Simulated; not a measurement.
# InPt2Cl6Na, PBE: a self-consistent calculation at fixed positions

Program: an electronic-structure code (development build), plane waves with its own PAW datasets. The cell is a known structure type with other elements put in, at an estimated volume. It was generated, and needn't be a real material.

## Input

Lengths are in Å, energies in eV and positions fractional. Keys for the starting density, mixing and convergence are left out.

```yaml
crystal:
  lattice:
    - [0.0, 4.889523, 4.889523]
    - [4.889523, 0.0, 4.889523]
    - [4.889523, 4.889523, 0.0]
  atoms:
    - { symbol: In, position: [0.5, 0.5, 0.5] }
    - { symbol: Pt, position: [0.25, 0.25, 0.25] }
    - { symbol: Pt, position: [0.75, 0.75, 0.75] }
    - { symbol: Cl, position: [0.73859, 0.26141, 0.26141] }
    - { symbol: Cl, position: [0.26141, 0.73859, 0.26141] }
    - { symbol: Cl, position: [0.26141, 0.73859, 0.73859] }
    - { symbol: Cl, position: [0.73859, 0.26141, 0.73859] }
    - { symbol: Cl, position: [0.26141, 0.26141, 0.73859] }
    - { symbol: Cl, position: [0.73859, 0.73859, 0.26141] }
    - { symbol: Na, position: [0.0, 0.0, 0.0] }
kpoints:
  mp_grid: { grid: [3, 3, 3], shift: [0.0, 0.0, 0.0] }
magnetization:
  spin_polarized: false
scf:
  occupations: { method: gaussian, width: 0.2837 }
  lower_state_search: "off"
hamiltonian:
  pseudopotentials: { kind: paw }
  xc: pbe
basis:
  ecutwfc: 420
```

## Result

- Free energy: -38605.8852 eV per cell, -3860.5885 eV per atom (its zero depends on the PAW datasets)
- Energy extrapolated to zero smearing: -38605.5753 eV per cell
- Valence electrons: 100
- k-points at the start of the run: 4
- Spin: not polarised

Electrons near each atom are the smooth valence density's integral over a sphere (radii in Å: In 1.40, Pt 1.40, Cl 1.28, Na 1.40). The spheres may overlap, only waves up to 11 Å⁻¹ are summed, and the values aren't ionic charges.

| Atom | Electrons |
|---|---|
| In 1 | 11.97 |
| Pt 2 | 16.33 |
| Pt 3 | 16.33 |
| Cl 4 | 6.26 |
| Cl 5 | 6.26 |
| Cl 6 | 6.26 |
| Cl 7 | 6.26 |
| Cl 8 | 6.26 |
| Cl 9 | 6.26 |
| Na 10 | 8.51 |

Long-wave Fourier components of the smooth valence density, as its integral over the cell times exp(-iG·r), in electrons:

| h k l | d, Å | Re | Im |
|---|---|---|---|
| 0 0 1 | 5.646 | -5.21 | 0.00 |
| 0 1 0 | 5.646 | -5.21 | 0.00 |
| 1 0 0 | 5.646 | -5.21 | 0.00 |
| 1 1 1 | 5.646 | -5.21 | 0.00 |
| 0 1 1 | 4.889 | -0.39 | 0.00 |
| 1 0 1 | 4.889 | -0.39 | 0.00 |
| 1 1 0 | 4.889 | -0.39 | 0.00 |
| 1 2 1 | 3.457 | 31.4 | 0.00 |
| 2 1 1 | 3.457 | 31.4 | 0.00 |
| 0 1 -1 | 3.457 | 31.4 | 0.00 |
| 1 0 -1 | 3.457 | 31.4 | 0.00 |
| 1 1 2 | 3.457 | 31.4 | 0.00 |
| 1 -1 0 | 3.457 | 31.4 | 0.00 |
| 0 1 2 | 2.949 | -0.32 | 0.00 |

This state isn't known to be the ground state.
